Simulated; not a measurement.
# TmH2, r2SCAN: a self-consistent calculation at fixed positions

Program: an electronic-structure code (development build), plane waves with its own PAW datasets. The cell is a known structure type with other elements put in, at an estimated volume. It was generated, and needn't be a real material.

## Input

Lengths are in Å, energies in eV and positions fractional. Keys for the starting density, mixing and convergence are left out.

```yaml
crystal:
  lattice:
    - [0.0, 2.438465, 2.438465]
    - [2.438465, 0.0, 2.438465]
    - [2.438465, 2.438465, 0.0]
  atoms:
    - { symbol: Tm, position: [0.0, 0.0, 0.0] }
    - { symbol: H, position: [0.25, 0.25, 0.25] }
    - { symbol: H, position: [0.75, 0.75, 0.75] }
kpoints:
  mp_grid: { grid: [6, 6, 6], shift: [0.0, 0.0, 0.0] }
magnetization:
  spin_polarized: false
scf:
  occupations: { method: fermi_dirac }
  lower_state_search: standard
hamiltonian:
  pseudopotentials: { kind: paw }
  xc: r2scan
basis:
  ecutwfc: 500
```

## Result

- Free energy: -12955.7377 eV per cell, -4318.5792 eV per atom (its zero depends on the PAW datasets)
- Energy extrapolated to zero smearing: -12955.6042 eV per cell
- Valence electrons: 25
- k-points at the start of the run: 16
- Spin: not polarised

Electrons near each atom are the smooth valence density's integral over a sphere (radii in Å: Tm 1.40, H 0.66). The spheres may overlap, only waves up to 11 Å⁻¹ are summed, and the values aren't ionic charges.

| Atom | Electrons |
|---|---|
| Tm 1 | 21.07 |
| H 2 | 0.75 |
| H 3 | 0.75 |

Long-wave Fourier components of the smooth valence density, as its integral over the cell times exp(-iG·r), in electrons:

| h k l | d, Å | Re | Im |
|---|---|---|---|
| 0 0 1 | 2.816 | 15.2 | 0.00 |
| 0 1 0 | 2.816 | 15.2 | 0.00 |
| 1 0 0 | 2.816 | 15.2 | 0.00 |
| 1 1 1 | 2.816 | 15.2 | 0.00 |
| 0 1 1 | 2.438 | 12.4 | 0.00 |
| 1 0 1 | 2.438 | 12.4 | 0.00 |
| 1 1 0 | 2.438 | 12.4 | 0.00 |
| 0 1 -1 | 1.724 | 10.7 | 0.00 |
| 1 0 -1 | 1.724 | 10.7 | 0.00 |
| 1 1 2 | 1.724 | 10.7 | 0.00 |
| 1 -1 0 | 1.724 | 10.7 | 0.00 |
| 1 2 1 | 1.724 | 10.7 | 0.00 |
| 2 1 1 | 1.724 | 10.7 | 0.00 |
| 0 1 2 | 1.470 | 7.88 | 0.00 |

This state isn't known to be the ground state.
